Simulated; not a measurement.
# Bi4Pd2O8, r2SCAN: a self-consistent calculation at fixed positions

Program: an electronic-structure code (development build), plane waves with its own PAW datasets. The cell is a slab in vacuum. It was generated, and needn't be a real material.

## Input

Lengths are in Å, energies in eV and positions fractional. Keys for the starting density, mixing and convergence are left out.

```yaml
crystal:
  lattice:
    - [5.931672, 0.0, 0.0]
    - [2.972124, 6.158838, 0.0]
    - [0.0, 0.0, 21.21970915]
  atoms:
    - { symbol: Bi, position: [0.169208, 0.859924, 0.432366] }
    - { symbol: Bi, position: [0.861328, 0.503656, 0.53723775] }
    - { symbol: Bi, position: [0.536962, 0.145872, 0.43605953] }
    - { symbol: Bi, position: [0.346012, 0.500533, 0.62071351] }
    - { symbol: Pd, position: [0.767013, 0.006214, 0.57871286] }
    - { symbol: Pd, position: [0.272954, 0.996471, 0.57894294] }
    - { symbol: O, position: [0.212099, 0.105119, 0.37957323] }
    - { symbol: O, position: [0.899663, 0.691584, 0.6117481] }
    - { symbol: O, position: [0.803641, 0.889816, 0.49093263] }
    - { symbol: O, position: [0.600441, 0.312939, 0.5453691] }
    - { symbol: O, position: [0.410332, 0.687691, 0.54728559] }
    - { symbol: O, position: [0.818092, 0.88338, 0.3792865] }
    - { symbol: O, position: [0.095007, 0.305361, 0.61269371] }
    - { symbol: O, position: [0.196186, 0.123944, 0.48983276] }
kpoints:
  mp_grid: { grid: [4, 3, 1], shift: [0.0, 0.5, 0.0] }
magnetization:
  spin_polarized: false
scf:
  occupations: { method: fermi_dirac }
hamiltonian:
  pseudopotentials: { kind: paw }
  xc: r2scan
basis:
  ecutwfc: 500
efield:
  axis: 3
  dipole_correction: true
  amplitude: -0.249
```

## Result

- Free energy: -68151.2242 eV per cell, -4867.9446 eV per atom (its zero depends on the PAW datasets)
- Energy extrapolated to zero smearing: -68151.1676 eV per cell
- Valence electrons: 144
- k-points at the start of the run: 7
- Spin: not polarised

Electrons near each atom are the smooth valence density's integral over a sphere (radii in Å: Bi 1.40, Pd 1.40, O 0.95). The spheres may overlap, only waves up to 11 Å⁻¹ are summed, and the values aren't ionic charges.

| Atom | Electrons |
|---|---|
| Bi 1 | 12.71 |
| Bi 2 | 12.72 |
| Bi 3 | 12.71 |
| Bi 4 | 12.71 |
| Pd 5 | 17.43 |
| Pd 6 | 17.40 |
| O 7 | 5.52 |
| O 8 | 5.64 |
| O 9 | 5.65 |
| O 10 | 5.66 |
| O 11 | 5.66 |
| O 12 | 5.50 |
| O 13 | 5.63 |
| O 14 | 5.60 |

Long-wave Fourier components of the smooth valence density, as its integral over the cell times exp(-iG·r), in electrons:

| h k l | d, Å | Re | Im |
|---|---|---|---|
| 0 0 1 | 21.220 | -125 | 20.8 |
| 0 0 2 | 10.610 | 75.1 | -33.6 |
| 0 0 3 | 7.073 | -17.8 | 34.6 |
| 0 1 0 | 6.159 | 31.6 | -0.30 |
| 0 1 1 | 5.915 | -28.3 | -12.1 |
| 0 1 -1 | 5.915 | -28.9 | 13.0 |
| 1 1 0 | 5.346 | -2.42 | 9.05 |
| 1 0 0 | 5.342 | 2.09 | -7.94 |
| 0 1 2 | 5.327 | 19.8 | 16.8 |
| 0 1 -2 | 5.327 | 20.4 | -18.3 |
| 0 0 4 | 5.305 | -25.3 | -25.6 |
| 1 1 1 | 5.184 | 0.91 | -6.20 |
| 1 1 -1 | 5.184 | 2.49 | -5.83 |
| 1 0 1 | 5.181 | -0.29 | 4.33 |

This state isn't known to be the ground state.
